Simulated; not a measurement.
# Rh3Pa, PBE: a self-consistent calculation at fixed positions

Program: an electronic-structure code (development build), plane waves with its own PAW datasets. The cell is strained, with displaced atoms. It was generated, and needn't be a real material.

## Input

Lengths are in Å, energies in eV and positions fractional. Keys for the starting density, mixing and convergence are left out.

```yaml
crystal:
  lattice:
    - [4.112237, 0.052654, -0.018376]
    - [0.052654, 4.070206, -0.035276]
    - [-0.018376, -0.035276, 4.148123]
  atoms:
    - { symbol: Rh, position: [0.027957, 0.48605, 0.519887], spin: 1, spin_axis: [1.0, 0.0, 0.0] }
    - { symbol: Rh, position: [0.507649, 0.995484, 0.476061], spin: 1, spin_axis: [1.0, 0.0, 0.0] }
    - { symbol: Rh, position: [0.536743, 0.479205, 0.990488], spin: 1, spin_axis: [1.0, 0.0, 0.0] }
    - { symbol: Pa, position: [0.006797, 0.040745, 0.002309] }
kpoints:
  mp_grid: { grid: [5, 5, 4], shift: [0.0, 0.0, 0.5] }
magnetization:
  noncollinear: true
  spin_orbit: false
  spin_spiral: { q: [0.142857, 0.0, 0.0] }
scf:
  occupations: { method: fermi_dirac }
hamiltonian:
  pseudopotentials: { kind: paw }
  xc: pbe
basis:
  ecutwfc: 420
```

## Result

- Free energy: -32859.7146 eV per cell, -8214.9286 eV per atom (its zero depends on the PAW datasets)
- Energy extrapolated to zero smearing: -32859.6540 eV per cell
- Valence electrons: 64
- k-points at the start of the run: 50
- Spin: spinor wavefunctions, with every site's spin moment under 0.01 μB

Electrons near each atom are the smooth valence density's integral over a sphere (radii in Å: Rh 1.40, Pa 1.40). The spheres may overlap, only waves up to 11 Å⁻¹ are summed, and the values aren't ionic charges.

| Atom | Electrons |
|---|---|
| Rh 1 | 16.34 |
| Rh 2 | 16.29 |
| Rh 3 | 16.37 |
| Pa 4 | 9.93 |

Long-wave Fourier components of the smooth valence density, as its integral over the cell times exp(-iG·r), in electrons:

| h k l | d, Å | Re | Im |
|---|---|---|---|
| 0 0 1 | 4.147 | -5.61 | 0.34 |
| 1 0 0 | 4.111 | -5.69 | 1.05 |
| 0 1 0 | 4.069 | -5.93 | -4.37 |
| 1 0 -1 | 2.932 | -5.79 | 1.36 |
| 1 1 0 | 2.930 | -6.23 | -1.28 |
| 0 1 -1 | 2.929 | -6.30 | 1.66 |
| 1 0 1 | 2.907 | -5.47 | 5.73 |
| 0 1 1 | 2.880 | -5.83 | -5.40 |
| 1 -1 0 | 2.856 | -6.39 | 0.75 |
| 1 1 -1 | 2.414 | 28.3 | -3.30 |
| 1 1 1 | 2.373 | 27.6 | -1.86 |
| 1 -1 1 | 2.359 | 26.6 | -4.51 |
| 1 -1 -1 | 2.345 | 26.4 | -5.81 |
| 0 0 2 | 2.074 | 22.3 | 1.14 |

This state isn't known to be the ground state.
